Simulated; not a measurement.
# LuGd3In4, r2SCAN: a self-consistent calculation at fixed positions

Program: an electronic-structure code (development build), plane waves with its own PAW datasets. The cell is a crystal's, with a point defect. It was generated, and needn't be a real material.

## Input

Lengths are in Å, energies in eV and positions fractional. Keys for the starting density, mixing and convergence are left out.

```yaml
crystal:
  lattice:
    - [-3.001972, -0.003391, 3.016196]
    - [3.021149, -6.01082, 3.042155]
    - [3.014462, 5.997352, 3.021905]
  atoms:
    - { symbol: Lu, position: [0.97165, 0.001133, 0.991143] }
    - { symbol: Gd, position: [0.994554, 0.49553, 0.517919] }
    - { symbol: Gd, position: [0.496488, 0.007734, 0.501463] }
    - { symbol: Gd, position: [0.523603, 0.521644, 0.006698] }
    - { symbol: In, position: [0.014497, 0.254291, 0.751745] }
    - { symbol: In, position: [0.035516, 0.751982, 0.242401] }
    - { symbol: In, position: [0.537457, 0.25033, 0.270603] }
    - { symbol: In, position: [0.469233, 0.758136, 0.751193] }
kpoints:
  mp_grid: { grid: [4, 3, 3], shift: [0.0, 0.5, 0.0] }
magnetization:
  spin_polarized: false
scf:
  occupations: { method: gaussian, width: 0.0821 }
  lower_state_search: standard
hamiltonian:
  pseudopotentials: { kind: paw }
  xc: r2scan
basis:
  ecutwfc: 500
```

## Result

- Free energy: -65205.8321 eV per cell, -8150.7290 eV per atom (its zero depends on the PAW datasets)
- Energy extrapolated to zero smearing: -65205.8202 eV per cell
- Valence electrons: 131
- k-points at the start of the run: 19
- Spin: not polarised

Electrons near each atom are the smooth valence density's integral over a sphere (radii in Å: Lu 1.40, Gd 1.40, In 1.40). The spheres may overlap, only waves up to 11 Å⁻¹ are summed, and the values aren't ionic charges.

| Atom | Electrons |
|---|---|
| Lu 1 | 22.81 |
| Gd 2 | 15.92 |
| Gd 3 | 15.92 |
| Gd 4 | 15.90 |
| In 5 | 11.69 |
| In 6 | 11.66 |
| In 7 | 11.65 |
| In 8 | 11.69 |

Long-wave Fourier components of the smooth valence density, as its integral over the cell times exp(-iG·r), in electrons:

| h k l | d, Å | Re | Im |
|---|---|---|---|
| 0 1 0 | 6.978 | 7.50 | 0.77 |
| 0 0 1 | 6.958 | 6.28 | 2.67 |
| 0 1 -1 | 6.004 | 6.78 | 4.60 |
| 0 1 1 | 4.278 | 7.14 | 4.85 |
| 1 0 0 | 4.255 | 6.87 | 3.06 |
| 1 1 0 | 3.641 | 10.4 | -0.97 |
| 1 0 1 | 3.635 | 10.7 | 7.47 |
| 0 2 -1 | 3.630 | 8.34 | -5.01 |
| 1 0 -1 | 3.626 | 5.80 | 1.79 |
| 1 -1 0 | 3.626 | 0.97 | 2.57 |
| 0 1 -2 | 3.621 | 3.56 | -5.26 |
| 0 2 0 | 3.489 | 19.3 | -2.35 |
| 0 0 2 | 3.479 | 19.6 | -0.10 |
| 1 1 -1 | 3.474 | 19.6 | 4.11 |

This state isn't known to be the ground state.
